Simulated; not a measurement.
# Na2Fe2F6, r2SCAN: a self-consistent calculation at fixed positions

Program: an electronic-structure code (development build), plane waves with its own PAW datasets. The cell matches entry 4341415 of the Crystallography Open Database, at 0.999 times its volume per atom.

## Input

Lengths are in Å, energies in eV and positions fractional. Keys for the starting density, mixing and convergence are left out.

```yaml
crystal:
  lattice:
    - [3.136333, 0.0, 0.0]
    - [1.568167, -5.102062, 0.0]
    - [0.0, 0.0, -7.455406]
  atoms:
    - { symbol: Na, position: [0.7457, 0.5086, 0.75] }
    - { symbol: Na, position: [0.2543, 0.4914, 0.25] }
    - { symbol: Fe, position: [0.0, 0.0, 0.0] }
    - { symbol: Fe, position: [0.0, 0.0, 0.5] }
    - { symbol: F, position: [0.0842, 0.8316, 0.75] }
    - { symbol: F, position: [0.9158, 0.1684, 0.25] }
    - { symbol: F, position: [0.6278, 0.7444, 0.0563] }
    - { symbol: F, position: [0.3722, 0.2556, 0.5563] }
    - { symbol: F, position: [0.3722, 0.2556, 0.9437] }
    - { symbol: F, position: [0.6278, 0.7444, 0.4437] }
kpoints:
  mp_grid: { grid: [6, 4, 3], shift: [0.0, 0.5, 0.0] }
magnetization:
  spin_polarized: false
scf:
  occupations: { method: fermi_dirac }
  lower_state_search: "off"
hamiltonian:
  pseudopotentials: { kind: paw }
  xc: r2scan
basis:
  ecutwfc: 500
```

## Result

- Free energy: -16812.5649 eV per cell, -1681.2565 eV per atom (its zero depends on the PAW datasets)
- Energy extrapolated to zero smearing: -16812.5647 eV per cell
- Valence electrons: 92
- k-points at the start of the run: 24
- Spin: not polarised

Electrons near each atom are the smooth valence density's integral over a sphere (radii in Å: Na 1.40, Fe 1.40, F 0.96). The spheres may overlap, only waves up to 11 Å⁻¹ are summed, and the values aren't ionic charges.

| Atom | Electrons |
|---|---|
| Na 1 | 8.32 |
| Na 2 | 8.32 |
| Fe 3 | 15.51 |
| Fe 4 | 15.51 |
| F 5 | 6.75 |
| F 6 | 6.75 |
| F 7 | 6.72 |
| F 8 | 6.72 |
| F 9 | 6.72 |
| F 10 | 6.72 |

Long-wave Fourier components of the smooth valence density, as its integral over the cell times exp(-iG·r), in electrons:

| h k l | d, Å | Re | Im |
|---|---|---|---|
| 0 1 0 | 5.102 | 17.6 | 0.00 |
| 0 1 1 | 4.210 | -3.07 | 0.00 |
| 0 1 -1 | 4.210 | 3.07 | 0.00 |
| 0 0 2 | 3.728 | 16.9 | 0.00 |
| 0 1 2 | 3.010 | 30.0 | 0.00 |
| 0 1 -2 | 3.010 | 30.0 | 0.00 |
| 1 1 0 | 2.998 | 16.5 | 0.00 |
| 1 0 0 | 2.998 | 16.5 | 0.00 |
| 1 0 1 | 2.781 | -2.33 | 0.00 |
| 1 0 -1 | 2.781 | 2.33 | 0.00 |
| 1 1 1 | 2.781 | 2.33 | 0.00 |
| 1 1 -1 | 2.781 | -2.33 | 0.00 |
| 0 2 0 | 2.551 | 7.89 | 0.00 |
| 0 2 1 | 2.414 | -7.26 | 0.00 |

This state isn't known to be the ground state.
